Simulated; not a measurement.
# Ta2Rb4S8Cu2, r2SCAN: a self-consistent calculation at fixed positions

Program: an electronic-structure code (development build), plane waves with its own PAW datasets. The cell matches entry 7222723 of the Crystallography Open Database, at 1.033 times its volume per atom.

## Input

Lengths are in Å, energies in eV and positions fractional. Keys for the starting density, mixing and convergence are left out.

```yaml
crystal:
  lattice:
    - [0.0, 6.82944537, 12.05665999]
    - [2.8294283, 0.0, 12.05665999]
    - [2.8294283, 6.82944537, 0.0]
  atoms:
    - { symbol: Ta, position: [0.625, 0.625, 0.625] }
    - { symbol: Ta, position: [0.375, 0.375, 0.375] }
    - { symbol: Rb, position: [0.4472, 0.4472, 0.8028] }
    - { symbol: Rb, position: [0.8028, 0.8028, 0.4472] }
    - { symbol: Rb, position: [0.5528, 0.5528, 0.1972] }
    - { symbol: Rb, position: [0.1972, 0.1972, 0.5528] }
    - { symbol: S, position: [0.53889, 0.81983, 0.90597] }
    - { symbol: S, position: [0.81983, 0.53889, 0.23531] }
    - { symbol: S, position: [0.23531, 0.90597, 0.81983] }
    - { symbol: S, position: [0.90597, 0.23531, 0.53889] }
    - { symbol: S, position: [0.46111, 0.18017, 0.09403] }
    - { symbol: S, position: [0.18017, 0.46111, 0.76469] }
    - { symbol: S, position: [0.76469, 0.09403, 0.18017] }
    - { symbol: S, position: [0.09403, 0.76469, 0.46111] }
    - { symbol: Cu, position: [0.125, 0.125, 0.125] }
    - { symbol: Cu, position: [0.875, 0.875, 0.875] }
kpoints:
  mp_grid: { grid: [4, 4, 4], shift: [0.0, 0.5, 0.5] }
magnetization:
  spin_polarized: true
scf:
  occupations: { method: fermi_dirac, width: 0.1034 }
hamiltonian:
  pseudopotentials: { kind: paw }
  xc: r2scan
basis:
  ecutwfc: 500
```

## Result

- Free energy: -53530.0993 eV per cell, -3345.6312 eV per atom (its zero depends on the PAW datasets)
- Energy extrapolated to zero smearing: -53530.0993 eV per cell
- Valence electrons: 148
- k-points at the start of the run: 15
- Spin: collinear, with every site's spin moment under 0.01 μB

Electrons near each atom are the smooth valence density's integral over a sphere (radii in Å: Ta 1.40, Rb 1.40, S 1.32, Cu 1.40). The spheres may overlap, only waves up to 11 Å⁻¹ are summed, and the values aren't ionic charges.

| Atom | Electrons |
|---|---|
| Ta 1 | 11.45 |
| Ta 2 | 11.45 |
| Rb 3 | 7.44 |
| Rb 4 | 7.44 |
| Rb 5 | 7.44 |
| Rb 6 | 7.44 |
| S 7 | 5.42 |
| S 8 | 5.42 |
| S 9 | 5.42 |
| S 10 | 5.42 |
| S 11 | 5.42 |
| S 12 | 5.42 |
| S 13 | 5.42 |
| S 14 | 5.42 |
| Cu 15 | 18.65 |
| Cu 16 | 18.65 |

Long-wave Fourier components of the smooth valence density, as its integral over the cell times exp(-iG·r), in electrons:

| h k l | d, Å | Re | Im |
|---|---|---|---|
| 2 2 0 | 6.028 | -57.7 | 0.00 |
| 0 1 -1 | 5.942 | 49.4 | 0.00 |
| 2 1 1 | 5.942 | -49.4 | 0.00 |
| 0 0 1 | 5.109 | 5.66 | 0.00 |
| 0 1 0 | 5.109 | 5.66 | 0.00 |
| 1 0 0 | 5.109 | 5.66 | 0.00 |
| 1 1 1 | 5.109 | -5.66 | 0.00 |
| 1 1 -1 | 4.383 | 14.7 | 0.00 |
| 1 2 0 | 4.383 | -14.7 | 0.00 |
| 2 1 0 | 4.383 | -14.7 | 0.00 |
| 2 2 1 | 4.383 | -14.7 | 0.00 |
| 3 2 0 | 3.545 | -11.3 | 0.00 |
| 2 2 -1 | 3.545 | -11.3 | 0.00 |
| 2 3 0 | 3.545 | -11.3 | 0.00 |

This state isn't known to be the ground state.
